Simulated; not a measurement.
# CuGeLi2, PBE: a self-consistent calculation at fixed positions

Program: an electronic-structure code (development build), plane waves with its own PAW datasets. The cell is a known structure type with other elements put in, then strained and with its atoms displaced. It was generated, and needn't be a real material.

## Input

Lengths are in Å, energies in eV and positions fractional. Keys for the starting density, mixing and convergence are left out.

```yaml
crystal:
  lattice:
    - [0.112499, 2.960201, 3.160564]
    - [3.066991, -0.031447, 3.30451]
    - [3.029979, 3.067135, 0.005565]
  atoms:
    - { symbol: Cu, position: [0.75105, 0.750669, 0.752437] }
    - { symbol: Ge, position: [0.504498, 0.485798, 0.494513] }
    - { symbol: Li, position: [0.004334, 0.991862, 0.01093] }
    - { symbol: Li, position: [0.255983, 0.244233, 0.23385] }
kpoints:
  mp_grid: { grid: [5, 5, 5], shift: [0.0, 0.0, 0.5] }
magnetization:
  spin_polarized: false
scf:
  occupations: { method: fermi_dirac }
  lower_state_search: "off"
hamiltonian:
  pseudopotentials: { kind: paw }
  xc: pbe
basis:
  ecutwfc: 420
```

## Result

- Free energy: -11330.6931 eV per cell, -2832.6733 eV per atom (its zero depends on the PAW datasets)
- Energy extrapolated to zero smearing: -11330.6765 eV per cell
- Valence electrons: 39
- k-points at the start of the run: 63
- Spin: not polarised

Electrons near each atom are the smooth valence density's integral over a sphere (radii in Å: Cu 1.40, Ge 1.40, Li 1.40). The spheres may overlap, only waves up to 11 Å⁻¹ are summed, and the values aren't ionic charges.

| Atom | Electrons |
|---|---|
| Cu 1 | 18.45 |
| Ge 2 | 12.89 |
| Li 3 | 2.81 |
| Li 4 | 2.87 |

Long-wave Fourier components of the smooth valence density, as the integral over the cell of the density times exp(-iG·r), in electrons:

| h k l | d, Å | Re | Im |
|---|---|---|---|
| 0 1 0 | 3.629 | -8.44 | 12.8 |
| 1 1 1 | 3.589 | -9.16 | -14.7 |
| 0 0 1 | 3.579 | -8.12 | 13.1 |
| 1 0 0 | 3.417 | -8.32 | 13.6 |
| 1 1 0 | 3.224 | -4.98 | 0.82 |
| 1 0 1 | 3.026 | -4.91 | 0.06 |
| 0 1 1 | 2.989 | -4.95 | 1.19 |
| 0 1 -1 | 2.258 | 23.4 | 0.66 |
| 1 2 1 | 2.248 | 23.3 | 1.31 |
| 2 1 1 | 2.159 | 22.8 | 0.10 |
| 1 1 2 | 2.155 | 22.6 | 0.63 |
| 1 0 -1 | 2.140 | 22.6 | -0.53 |
| 1 -1 0 | 2.099 | 22.3 | -1.15 |
| 1 2 0 | 1.966 | -5.82 | -10.7 |

This state isn't known to be the ground state.
